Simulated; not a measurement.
# MnAl7As8, r2SCAN +U: a self-consistent calculation at fixed positions

Program: an electronic-structure code (development build), plane waves with its own PAW datasets. The cell is a crystal's, with a point defect. It was generated, and needn't be a real material.

## Input

Lengths are in Å, energies in eV and positions fractional. Keys for the starting density, mixing and convergence are left out.

```yaml
crystal:
  lattice:
    - [0.0, 5.73446224, 5.73446224]
    - [5.73446224, 0.0, 5.73446224]
    - [5.73446224, 5.73446224, 0.0]
  atoms:
    - { symbol: Mn, position: [0.0, 0.0, 0.0], spin: 4.0 }
    - { symbol: Al, position: [0.0, 0.0, 0.5] }
    - { symbol: Al, position: [0.0, 0.5, 0.0] }
    - { symbol: Al, position: [0.0, 0.5, 0.5] }
    - { symbol: Al, position: [0.5, 0.0, 0.0] }
    - { symbol: Al, position: [0.5, 0.0, 0.5] }
    - { symbol: Al, position: [0.5, 0.5, 0.0] }
    - { symbol: Al, position: [0.5, 0.5, 0.5] }
    - { symbol: As, position: [0.129467908, 0.129467908, 0.129467908] }
    - { symbol: As, position: [0.129467908, 0.129467908, 0.611596277] }
    - { symbol: As, position: [0.129467908, 0.611596277, 0.129467908] }
    - { symbol: As, position: [0.125, 0.625, 0.625] }
    - { symbol: As, position: [0.611596277, 0.129467908, 0.129467908] }
    - { symbol: As, position: [0.625, 0.125, 0.625] }
    - { symbol: As, position: [0.625, 0.625, 0.125] }
    - { symbol: As, position: [0.625, 0.625, 0.625] }
kpoints:
  mp_grid: { grid: [3, 3, 3], shift: [0.0, 0.0, 0.0] }
magnetization:
  spin_polarized: true
scf:
  occupations: { method: gaussian, width: 0.0583 }
hamiltonian:
  pseudopotentials: { kind: paw }
  xc: r2scan
  hubbard:
    projectors: all-electron-ortho-atomic
    sites: [{ species: Mn, l: d, u_eff: 2.22 }]
basis:
  ecutwfc: 500
```

## Result

- Free energy: -46611.5724 eV per cell, -2913.2233 eV per atom (its zero depends on the PAW datasets)
- Energy extrapolated to zero smearing: -46611.5690 eV per cell
- Valence electrons: 156
- k-points at the start of the run: 4
- Spin: collinear
- Total spin moment of the cell: about 4.0 μB

Electrons near each atom are the smooth valence density's integral over a sphere (radii in Å: Mn 1.40, Al 1.40, As 1.40). The spheres may overlap, only waves up to 11 Å⁻¹ are summed, and the values aren't ionic charges. The spin moments are the program's own, from other spheres that don't overlap.

| Atom | Electrons | Spin moment, μB |
|---|---|---|
| Mn 1 | 13.96 | 4.29 |
| Al 2 | 2.13 | 0.01 |
| Al 3 | 2.13 | 0.01 |
| Al 4 | 2.13 | 0.01 |
| Al 5 | 2.13 | 0.01 |
| Al 6 | 2.13 | 0.01 |
| Al 7 | 2.13 | 0.01 |
| Al 8 | 2.09 | 0.00 |
| As 9 | 14.31 | -0.10 |
| As 10 | 14.31 | -0.10 |
| As 11 | 14.31 | -0.10 |
| As 12 | 14.32 | -0.01 |
| As 13 | 14.31 | -0.10 |
| As 14 | 14.32 | -0.01 |
| As 15 | 14.32 | -0.01 |
| As 16 | 14.32 | -0.01 |

Eigenvalues of the Hubbard occupation matrices (spin up; spin down):

- Mn 1 3d: 0.97 0.97 0.97 0.99 0.99; 0.02 0.02 0.10 0.10 0.10

Long-wave Fourier components of the smooth valence density, as its integral over the cell times exp(-iG·r), in electrons:

| h k l | d, Å | Re | Im |
|---|---|---|---|
| 0 0 1 | 6.622 | 9.95 | -1.69 |
| 0 1 0 | 6.622 | 9.95 | -1.69 |
| 1 0 0 | 6.622 | 9.95 | -1.69 |
| 1 1 1 | 6.622 | 9.95 | 1.69 |
| 0 1 1 | 5.734 | 8.38 | 0.00 |
| 1 0 1 | 5.734 | 8.38 | 0.00 |
| 1 1 0 | 5.734 | 8.38 | 0.00 |
| 0 1 -1 | 4.055 | 10.9 | 0.00 |
| 1 0 -1 | 4.055 | 10.9 | 0.00 |
| 1 1 2 | 4.055 | 10.9 | 0.00 |
| 1 -1 0 | 4.055 | 10.9 | 0.00 |
| 1 2 1 | 4.055 | 10.9 | 0.00 |
| 2 1 1 | 4.055 | 10.9 | 0.00 |
| 0 1 2 | 3.458 | 10.0 | 0.59 |

This state isn't known to be the ground state.
